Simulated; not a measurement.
# Sr2NiCrN6, r2SCAN: a self-consistent calculation at fixed positions

Program: an electronic-structure code (development build), plane waves with its own PAW datasets. The cell is a known structure type with other elements put in, at an estimated volume. It was generated, and needn't be a real material.

## Input

Lengths are in Å, energies in eV and positions fractional. Keys for the starting density, mixing and convergence are left out.

```yaml
crystal:
  lattice:
    - [-0.001446, 5.518606, 0.0]
    - [5.517288, 0.0, 0.0]
    - [2.758604, 2.757792, -3.925198]
  atoms:
    - { symbol: Sr, position: [0.25154, 0.7515, 0.4998] }
    - { symbol: Sr, position: [0.74846, 0.2485, 0.5002] }
    - { symbol: Ni, position: [0.0, 0.0, 0.0], spin: 2.0 }
    - { symbol: Cr, position: [0.5, 0.5, 0.0], spin: -3.0 }
    - { symbol: "N", position: [0.23148, 0.2408, 0.50606] }
    - { symbol: "N", position: [0.76852, 0.7592, 0.49394] }
    - { symbol: "N", position: [0.2188, 0.25862, 0.01536] }
    - { symbol: "N", position: [0.7812, 0.74138, 0.98464] }
    - { symbol: "N", position: [0.26686, 0.77728, 0.0164] }
    - { symbol: "N", position: [0.73314, 0.22272, 0.9836] }
kpoints:
  mp_grid: { grid: [4, 4, 5], shift: [0.0, 0.0, 0.0] }
magnetization:
  spin_polarized: true
scf:
  occupations: { method: fermi_dirac }
hamiltonian:
  pseudopotentials: { kind: paw }
  xc: r2scan
basis:
  ecutwfc: 500
```

## Result

- Free energy: -18644.7429 eV per cell, -1864.4743 eV per atom (its zero depends on the PAW datasets)
- Energy extrapolated to zero smearing: -18644.6669 eV per cell
- Valence electrons: 82
- k-points at the start of the run: 42
- Spin: collinear
- Total spin moment of the cell: about 4.0 μB

Electrons near each atom are the smooth valence density's integral over a sphere (radii in Å: Sr 1.40, Ni 1.38, Cr 1.40, N 1.02). The spheres may overlap, only waves up to 11 Å⁻¹ are summed, and the values aren't ionic charges. The spin moments are the program's own, from other spheres that don't overlap.

| Atom | Electrons | Spin moment, μB |
|---|---|---|
| Sr 1 | 8.12 | 0.02 |
| Sr 2 | 8.12 | 0.02 |
| Ni 3 | 18.79 | -0.30 |
| Cr 4 | 14.22 | -1.62 |
| N 5 | 4.68 | 0.84 |
| N 6 | 4.68 | 0.84 |
| N 7 | 4.69 | 0.83 |
| N 8 | 4.69 | 0.83 |
| N 9 | 4.69 | 0.84 |
| N 10 | 4.69 | 0.84 |

Long-wave Fourier components of the smooth valence density, as its integral over the cell times exp(-iG·r), in electrons:

| h k l | d, Å | Re | Im |
|---|---|---|---|
| 1 0 0 | 4.516 | 5.81 | 0.00 |
| 0 1 1 | 4.514 | 4.94 | 0.00 |
| 1 0 1 | 4.514 | 2.69 | 0.00 |
| 0 1 0 | 4.514 | 5.80 | 0.00 |
| 0 0 1 | 3.925 | 21.4 | 0.00 |
| 1 -1 0 | 3.902 | 21.2 | 0.00 |
| 1 1 1 | 3.901 | 20.8 | 0.00 |
| 1 -1 -1 | 2.768 | 23.4 | 0.00 |
| 1 1 0 | 2.767 | 23.6 | 0.00 |
| 1 -1 1 | 2.767 | 23.6 | 0.00 |
| 1 1 2 | 2.767 | 23.0 | 0.00 |
| 2 0 1 | 2.759 | 24.1 | 0.00 |
| 0 2 1 | 2.759 | 24.4 | 0.00 |
| 1 0 -1 | 2.365 | 4.83 | 0.00 |

This state isn't known to be the ground state.
